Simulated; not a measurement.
# MnSi7C8, r2SCAN: a self-consistent calculation at fixed positions

Program: an electronic-structure code (development build), plane waves with its own PAW datasets. The cell is a crystal's, with a point defect. It was generated, and needn't be a real material.

## Input

Lengths are in Å, energies in eV and positions fractional. Keys for the starting density, mixing and convergence are left out.

```yaml
crystal:
  lattice:
    - [0.0, 4.34462831, 4.34462831]
    - [4.34462831, 0.0, 4.34462831]
    - [4.34462831, 4.34462831, 0.0]
  atoms:
    - { symbol: Mn, position: [0.0, 0.0, 0.0], spin: 3.0 }
    - { symbol: Si, position: [0.0, 0.0, 0.5] }
    - { symbol: Si, position: [0.0, 0.5, 0.0] }
    - { symbol: Si, position: [0.0, 0.5, 0.5] }
    - { symbol: Si, position: [0.5, 0.0, 0.0] }
    - { symbol: Si, position: [0.5, 0.0, 0.5] }
    - { symbol: Si, position: [0.5, 0.5, 0.0] }
    - { symbol: Si, position: [0.5, 0.5, 0.5] }
    - { symbol: C, position: [0.125, 0.125, 0.125] }
    - { symbol: C, position: [0.125, 0.125, 0.625] }
    - { symbol: C, position: [0.125, 0.625, 0.125] }
    - { symbol: C, position: [0.125, 0.625, 0.625] }
    - { symbol: C, position: [0.625, 0.125, 0.125] }
    - { symbol: C, position: [0.625, 0.125, 0.625] }
    - { symbol: C, position: [0.625, 0.625, 0.125] }
    - { symbol: C, position: [0.625, 0.625, 0.625] }
kpoints:
  mp_grid: { grid: [4, 4, 4], shift: [0.0, 0.0, 0.0] }
magnetization:
  spin_polarized: true
scf:
  occupations: { method: fermi_dirac }
hamiltonian:
  pseudopotentials: { kind: paw }
  xc: r2scan
basis:
  ecutwfc: 500
```

## Result

- Free energy: -10392.7658 eV per cell, -649.5479 eV per atom (its zero depends on the PAW datasets)
- Energy extrapolated to zero smearing: -10392.7441 eV per cell
- Valence electrons: 75
- k-points at the start of the run: 8
- Spin: collinear
- Total spin moment of the cell: about 3.0 μB

Electrons near each atom are the smooth valence density's integral over a sphere (radii in Å: Mn 1.40, Si 1.40, C 1.06). The spheres may overlap, only waves up to 11 Å⁻¹ are summed, and the values aren't ionic charges. The spin moments are the program's own, from other spheres that don't overlap.

| Atom | Electrons | Spin moment, μB |
|---|---|---|
| Mn 1 | 15.59 | 2.44 |
| Si 2 | 4.56 | 0.02 |
| Si 3 | 4.56 | 0.02 |
| Si 4 | 4.56 | 0.02 |
| Si 5 | 4.56 | 0.02 |
| Si 6 | 4.56 | 0.02 |
| Si 7 | 4.56 | 0.02 |
| Si 8 | 4.56 | 0.00 |
| C 9 | 4.26 | -0.06 |
| C 10 | 4.26 | -0.06 |
| C 11 | 4.26 | -0.06 |
| C 12 | 4.30 | 0.00 |
| C 13 | 4.26 | -0.06 |
| C 14 | 4.30 | 0.00 |
| C 15 | 4.30 | 0.00 |
| C 16 | 4.30 | 0.00 |

Long-wave Fourier components of the smooth valence density, as its integral over the cell times exp(-iG·r), in electrons:

| h k l | d, Å | Re | Im |
|---|---|---|---|
| 0 0 1 | 5.017 | 10.4 | 0.02 |
| 0 1 0 | 5.017 | 10.4 | 0.02 |
| 1 0 0 | 5.017 | 10.4 | 0.02 |
| 1 1 1 | 5.017 | 10.4 | -0.02 |
| 0 1 1 | 4.345 | 10.2 | 0.00 |
| 1 0 1 | 4.345 | 10.2 | 0.00 |
| 1 1 0 | 4.345 | 10.2 | 0.00 |
| 0 1 -1 | 3.072 | 9.39 | 0.00 |
| 1 0 -1 | 3.072 | 9.39 | 0.00 |
| 1 1 2 | 3.072 | 9.39 | 0.00 |
| 1 2 1 | 3.072 | 9.39 | 0.00 |
| 1 -1 0 | 3.072 | 9.39 | 0.00 |
| 2 1 1 | 3.072 | 9.39 | 0.00 |
| 0 1 2 | 2.620 | 8.84 | 0.05 |

This state isn't known to be the ground state.
